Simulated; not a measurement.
# Si2Co2La, r2SCAN: a self-consistent calculation at fixed positions

Program: an electronic-structure code (development build), plane waves with its own PAW datasets. The cell is disordered. It was generated, and needn't be a real material.

## Input

Lengths are in Å, energies in eV and positions fractional. Keys for the starting density, mixing and convergence are left out.

```yaml
crystal:
  lattice:
    - [4.458624, -0.094162, -0.752363]
    - [-0.174076, 4.412206, 0.629459]
    - [0.32625, 0.63952, 4.42275]
  atoms:
    - { symbol: Si, position: [0.095857, 0.863925, 0.947104] }
    - { symbol: Si, position: [0.706206, 0.674432, 0.221056] }
    - { symbol: Co, position: [0.157012, 0.541373, 0.520271] }
    - { symbol: Co, position: [0.928716, 0.339862, 0.009541] }
    - { symbol: La, position: [0.57249, 0.062173, 0.573181] }
kpoints:
  mp_grid: { grid: [4, 4, 4], shift: [0.0, 0.0, 0.0] }
magnetization:
  spin_polarized: false
scf:
  occupations: { method: fermi_dirac }
  lower_state_search: "off"
hamiltonian:
  pseudopotentials: { kind: paw }
  xc: r2scan
basis:
  ecutwfc: 500
```

## Result

- Free energy: -17804.3128 eV per cell, -3560.8626 eV per atom (its zero depends on the PAW datasets)
- Energy extrapolated to zero smearing: -17804.2254 eV per cell
- Valence electrons: 53
- k-points at the start of the run: 36
- Spin: not polarised

Electrons near each atom are the smooth valence density's integral over a sphere (radii in Å: Si 1.40, Co 1.39, La 1.40). The spheres may overlap, only waves up to 11 Å⁻¹ are summed, and the values aren't ionic charges.

| Atom | Electrons |
|---|---|
| Si 1 | 3.67 |
| Si 2 | 3.71 |
| Co 3 | 16.66 |
| Co 4 | 16.83 |
| La 5 | 8.47 |

Long-wave Fourier components of the smooth valence density, as the integral over the cell of the density times exp(-iG·r), in electrons:

| h k l | d, Å | Re | Im |
|---|---|---|---|
| 1 0 0 | 4.494 | 16.7 | -1.98 |
| 0 0 1 | 4.292 | -3.25 | 2.41 |
| 0 1 0 | 4.277 | -15.5 | -7.46 |
| 0 1 1 | 3.551 | 3.09 | -9.86 |
| 1 0 -1 | 3.228 | 6.86 | 15.2 |
| 1 -1 0 | 3.193 | -23.8 | 14.3 |
| 1 1 0 | 3.012 | -7.94 | 1.95 |
| 1 0 1 | 2.993 | 10.5 | 13.1 |
| 1 -1 -1 | 2.950 | 3.13 | 0.36 |
| 0 1 -1 | 2.687 | 2.73 | -12.1 |
| 1 1 1 | 2.647 | 1.09 | -25.2 |
| 1 1 -1 | 2.317 | 6.59 | -21.5 |
| 1 -1 1 | 2.295 | 0.40 | -3.51 |
| 2 0 0 | 2.247 | 3.60 | -3.44 |

This state isn't known to be the ground state. Spin polarisation was switched off, and a magnetic state may lie much lower.
